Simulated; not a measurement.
# Ni4O4H4F4, revPBE: a self-consistent calculation at fixed positions

Program: an electronic-structure code (development build), plane waves with its own PAW datasets. The cell is a known structure type with other elements put in, at an estimated volume. It was generated, and needn't be a real material.

## Input

Lengths are in Å, energies in eV and positions fractional. Keys for the starting density, mixing and convergence are left out.

```yaml
crystal:
  lattice:
    - [9.95156552, 0.0, 0.0]
    - [0.0, 3.02837784, 0.0]
    - [0.0, 0.0, 4.58902556]
  atoms:
    - { symbol: Ni, position: [0.13816, 0.75, 0.5313] }
    - { symbol: Ni, position: [0.36184, 0.25, 0.0313] }
    - { symbol: Ni, position: [0.63816, 0.75, 0.9687] }
    - { symbol: Ni, position: [0.86184, 0.25, 0.4687] }
    - { symbol: O, position: [0.449, 0.75, 0.787] }
    - { symbol: O, position: [0.051, 0.25, 0.287] }
    - { symbol: O, position: [0.949, 0.75, 0.713] }
    - { symbol: O, position: [0.551, 0.25, 0.213] }
    - { symbol: H, position: [0.9394, 0.75, 0.9029] }
    - { symbol: H, position: [0.5606, 0.25, 0.4029] }
    - { symbol: H, position: [0.4394, 0.75, 0.5971] }
    - { symbol: H, position: [0.0606, 0.25, 0.0971] }
    - { symbol: F, position: [0.204, 0.25, 0.774] }
    - { symbol: F, position: [0.296, 0.75, 0.274] }
    - { symbol: F, position: [0.704, 0.25, 0.726] }
    - { symbol: F, position: [0.796, 0.75, 0.226] }
kpoints:
  mp_grid: { grid: [2, 6, 4], shift: [0.0, 0.0, 0.0] }
magnetization:
  spin_polarized: false
scf:
  occupations: { method: fermi_dirac }
  lower_state_search: "off"
hamiltonian:
  pseudopotentials: { kind: paw }
  xc: revpbe
basis:
  ecutwfc: 420
```

## Result

- Free energy: -28944.3743 eV per cell, -1809.0234 eV per atom (its zero depends on the PAW datasets)
- Energy extrapolated to zero smearing: -28944.1225 eV per cell
- Valence electrons: 128
- k-points at the start of the run: 24
- Spin: not polarised

Electrons near each atom are the smooth valence density's integral over a sphere (radii in Å: Ni 1.38, O 0.95, H 0.66, F 0.96). The spheres may overlap, only waves up to 11 Å⁻¹ are summed, and the values aren't ionic charges.

| Atom | Electrons |
|---|---|
| Ni 1 | 17.81 |
| Ni 2 | 17.81 |
| Ni 3 | 17.81 |
| Ni 4 | 17.81 |
| O 5 | 5.94 |
| O 6 | 5.94 |
| O 7 | 5.94 |
| O 8 | 5.94 |
| H 9 | 1.33 |
| H 10 | 1.33 |
| H 11 | 1.33 |
| H 12 | 1.33 |
| F 13 | 6.74 |
| F 14 | 6.74 |
| F 15 | 6.74 |
| F 16 | 6.74 |

Long-wave Fourier components of the smooth valence density, as its integral over the cell times exp(-iG·r), in electrons:

| h k l | d, Å | Re | Im |
|---|---|---|---|
| 2 0 0 | 4.976 | -12.3 | 0.00 |
| 1 0 1 | 4.167 | -40.2 | 0.00 |
| 1 0 -1 | 4.167 | -40.2 | 0.00 |
| 2 0 1 | 3.373 | 11.2 | 0.00 |
| 2 0 -1 | 3.373 | -11.2 | 0.00 |
| 3 0 1 | 2.688 | 39.2 | 0.00 |
| 3 0 -1 | 2.688 | 39.2 | 0.00 |
| 2 1 0 | 2.587 | 27.8 | 0.00 |
| 2 -1 0 | 2.587 | -27.8 | 0.00 |
| 0 1 1 | 2.528 | -6.72 | 0.00 |
| 0 1 -1 | 2.528 | 6.72 | 0.00 |
| 4 0 0 | 2.488 | -34.1 | 0.00 |
| 1 1 1 | 2.450 | -38.6 | 0.00 |
| 1 1 -1 | 2.450 | -38.6 | 0.00 |

This state isn't known to be the ground state.
